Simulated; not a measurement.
# YPt2Si2, r2SCAN: a self-consistent calculation at fixed positions

Program: an electronic-structure code (development build), plane waves with its own PAW datasets. The cell is a known structure type with other elements put in, then strained and with its atoms displaced. It was generated, and needn't be a real material.

## Input

Lengths are in Å, energies in eV and positions fractional. Keys for the starting density, mixing and convergence are left out.

```yaml
crystal:
  lattice:
    - [0.091687, 4.150663, -0.019249]
    - [4.312997, 0.091687, -0.01532]
    - [2.220293, 2.143729, -4.643969]
  atoms:
    - { symbol: "Y", position: [0.990802, 0.006586, 0.993486] }
    - { symbol: Pt, position: [0.776705, 0.262357, 0.495521] }
    - { symbol: Pt, position: [0.248232, 0.722983, 0.501712] }
    - { symbol: Si, position: [0.371487, 0.387491, 0.257713] }
    - { symbol: Si, position: [0.617899, 0.597524, 0.762907] }
kpoints:
  mp_grid: { grid: [5, 5, 4], shift: [0.0, 0.0, 0.5] }
magnetization:
  spin_polarized: false
scf:
  occupations: { method: fermi_dirac }
  lower_state_search: "off"
hamiltonian:
  pseudopotentials: { kind: paw }
  xc: r2scan
basis:
  ecutwfc: 500
```

## Result

- Free energy: -30216.4330 eV per cell, -6043.2866 eV per atom (its zero depends on the PAW datasets)
- Energy extrapolated to zero smearing: -30216.3985 eV per cell
- Valence electrons: 55
- k-points at the start of the run: 50
- Spin: not polarised

Electrons near each atom are the smooth valence density's integral over a sphere (radii in Å: Y 1.40, Pt 1.40, Si 1.40). The spheres may overlap, only waves up to 11 Å⁻¹ are summed, and the values aren't ionic charges.

| Atom | Electrons |
|---|---|
| Y 1 | 8.85 |
| Pt 2 | 17.42 |
| Pt 3 | 17.41 |
| Si 4 | 4.19 |
| Si 5 | 3.96 |

Long-wave Fourier components of the smooth valence density, as the integral over the cell of the density times exp(-iG·r), in electrons:

| h k l | d, Å | Re | Im |
|---|---|---|---|
| 0 0 1 | 4.626 | -21.0 | 0.05 |
| 0 1 1 | 3.917 | 7.15 | 0.19 |
| 0 1 0 | 3.896 | 0.45 | -0.58 |
| 1 0 1 | 3.798 | 2.14 | 0.88 |
| 1 0 0 | 3.772 | 6.30 | 0.12 |
| 1 1 1 | 3.055 | -14.2 | 0.87 |
| 1 -1 0 | 2.926 | -14.2 | 3.17 |
| 1 1 2 | 2.564 | 22.3 | 0.14 |
| 1 1 0 | 2.536 | 22.1 | -0.50 |
| 0 1 2 | 2.517 | 3.43 | 0.00 |
| 0 1 -1 | 2.500 | 7.22 | -0.18 |
| 1 0 2 | 2.486 | 5.56 | 0.45 |
| 1 -1 1 | 2.475 | 21.6 | -1.52 |
| 1 -1 -1 | 2.471 | 21.4 | -2.13 |

This state isn't known to be the ground state.
